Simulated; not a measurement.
# Tl4Sb4Mn2, PBE: a self-consistent calculation at fixed positions

Program: an electronic-structure code (development build), plane waves with its own PAW datasets. The cell is a known structure type with other elements put in, at an estimated volume. It was generated, and needn't be a real material.

## Input

Lengths are in Å, energies in eV and positions fractional. Keys for the starting density, mixing and convergence are left out.

```yaml
crystal:
  lattice:
    - [0.0, 0.0, 6.395663]
    - [7.133865, 0.0, 0.0]
    - [3.566933, 6.807766, -3.197831]
  atoms:
    - { symbol: Tl, position: [0.14641, 0.18569, 0.29282] }
    - { symbol: Tl, position: [0.85359, 0.81431, 0.70718] }
    - { symbol: Tl, position: [0.35359, 0.47851, 0.70718] }
    - { symbol: Tl, position: [0.64641, 0.52149, 0.29282] }
    - { symbol: Sb, position: [0.89905, 0.28505, 0.7981] }
    - { symbol: Sb, position: [0.10095, 0.71495, 0.2019] }
    - { symbol: Sb, position: [0.60095, 0.08315, 0.2019] }
    - { symbol: Sb, position: [0.39905, 0.91685, 0.7981] }
    - { symbol: Mn, position: [0.25, 0.0, 0.0] }
    - { symbol: Mn, position: [0.75, 0.0, 0.0] }
kpoints:
  mp_grid: { grid: [3, 3, 3], shift: [0.0, 0.0, 0.0] }
magnetization:
  spin_polarized: false
scf:
  occupations: { method: fermi_dirac, width: 0.0172 }
  lower_state_search: "off"
hamiltonian:
  pseudopotentials: { kind: paw }
  xc: pbe
basis:
  ecutwfc: 420
```

## Result

- Free energy: -79509.8950 eV per cell, -7950.9895 eV per atom (its zero depends on the PAW datasets)
- Energy extrapolated to zero smearing: -79509.8910 eV per cell
- Valence electrons: 142
- k-points at the start of the run: 8
- Spin: not polarised

Electrons near each atom are the smooth valence density's integral over a sphere (radii in Å: Tl 1.40, Sb 1.40, Mn 1.40). The spheres may overlap, only waves up to 11 Å⁻¹ are summed, and the values aren't ionic charges.

| Atom | Electrons |
|---|---|
| Tl 1 | 11.18 |
| Tl 2 | 11.18 |
| Tl 3 | 11.18 |
| Tl 4 | 11.18 |
| Sb 5 | 13.18 |
| Sb 6 | 13.18 |
| Sb 7 | 13.18 |
| Sb 8 | 13.18 |
| Mn 9 | 14.72 |
| Mn 10 | 14.72 |

Long-wave Fourier components of the smooth valence density, as its integral over the cell times exp(-iG·r), in electrons:

| h k l | d, Å | Re | Im |
|---|---|---|---|
| 0 0 1 | 6.808 | 31.6 | 0.00 |
| 0 1 0 | 6.319 | 31.2 | 0.00 |
| 0 1 1 | 6.319 | 31.2 | 0.00 |
| 1 1 1 | 3.902 | 8.23 | 0.00 |
| 1 1 -1 | 3.902 | -8.23 | 0.00 |
| 1 -1 0 | 3.902 | -8.23 | 0.00 |
| 1 -1 -2 | 3.902 | 8.23 | 0.00 |
| 0 1 2 | 3.829 | 33.9 | 0.00 |
| 0 1 -1 | 3.829 | 33.9 | 0.00 |
| 0 2 1 | 3.567 | -21.1 | 0.00 |
| 0 0 2 | 3.404 | -36.6 | 0.00 |
| 2 0 -1 | 3.198 | 45.0 | 0.00 |
| 0 2 0 | 3.159 | 18.0 | 0.00 |
| 0 2 2 | 3.159 | 18.0 | 0.00 |

This state isn't known to be the ground state.
